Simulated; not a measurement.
# Ga2SiMn3Dy3, PBE: a self-consistent calculation at fixed positions

Program: an electronic-structure code (development build), plane waves with its own PAW datasets. The cell is strained, with displaced atoms. It was generated, and needn't be a real material.

## Input

Lengths are in Å, energies in eV and positions fractional. Keys for the starting density, mixing and convergence are left out.

```yaml
crystal:
  lattice:
    - [7.127446, -0.235293, -0.00728]
    - [-3.767493, 5.934358, 0.017612]
    - [-0.004444, 0.009849, 4.334167]
  atoms:
    - { symbol: Ga, position: [0.278379, 0.615135, 0.033138] }
    - { symbol: Ga, position: [0.675583, 0.325871, 0.991228] }
    - { symbol: Si, position: [0.985534, 0.979116, 0.560913] }
    - { symbol: Mn, position: [0.252284, 0.983165, 0.980072] }
    - { symbol: Mn, position: [0.721463, 0.724089, 0.980495] }
    - { symbol: Mn, position: [0.996953, 0.234842, 0.013042] }
    - { symbol: Dy, position: [0.596644, 0.043247, 0.459699] }
    - { symbol: Dy, position: [0.429602, 0.437239, 0.505946] }
    - { symbol: Dy, position: [0.018189, 0.549858, 0.43725] }
kpoints:
  mp_grid: { grid: [3, 3, 4], shift: [0.5, 0.5, 0.5] }
magnetization:
  spin_polarized: false
scf:
  occupations: { method: fermi_dirac }
  lower_state_search: "off"
hamiltonian:
  pseudopotentials: { kind: paw }
  xc: pbe
basis:
  ecutwfc: 420
```

## Result

- Free energy: -51701.2956 eV per cell, -5744.5884 eV per atom (its zero depends on the PAW datasets)
- Energy extrapolated to zero smearing: -51700.1170 eV per cell
- Valence electrons: 135
- k-points at the start of the run: 18
- Spin: not polarised

Electrons near each atom are the smooth valence density's integral over a sphere (radii in Å: Ga 1.40, Si 1.40, Mn 1.40, Dy 1.40). The spheres may overlap, only waves up to 11 Å⁻¹ are summed, and the values aren't ionic charges.

| Atom | Electrons |
|---|---|
| Ga 1 | 12.48 |
| Ga 2 | 12.30 |
| Si 3 | 3.17 |
| Mn 4 | 14.20 |
| Mn 5 | 14.25 |
| Mn 6 | 14.43 |
| Dy 7 | 17.99 |
| Dy 8 | 17.93 |
| Dy 9 | 18.11 |

Long-wave Fourier components of the smooth valence density, as its integral over the cell times exp(-iG·r), in electrons:

| h k l | d, Å | Re | Im |
|---|---|---|---|
| 1 -1 0 | 6.259 | -13.3 | 3.87 |
| 1 0 0 | 5.891 | -6.17 | -0.26 |
| 0 1 0 | 5.807 | -14.5 | -6.93 |
| 0 0 1 | 4.334 | 11.2 | -8.08 |
| 1 -1 -1 | 3.570 | 5.36 | -13.8 |
| 2 -1 0 | 3.557 | -10.5 | 7.05 |
| 1 -1 1 | 3.557 | 14.7 | 9.87 |
| 1 -2 0 | 3.502 | -9.69 | -12.6 |
| 1 0 1 | 3.493 | 11.5 | -4.52 |
| 1 0 -1 | 3.490 | 13.3 | 2.36 |
| 0 1 1 | 3.481 | 9.52 | 7.77 |
| 0 1 -1 | 3.466 | 9.14 | -0.78 |
| 1 1 0 | 3.307 | -1.66 | 6.63 |
| 2 -2 0 | 3.130 | 19.0 | 3.16 |

This state isn't known to be the ground state.
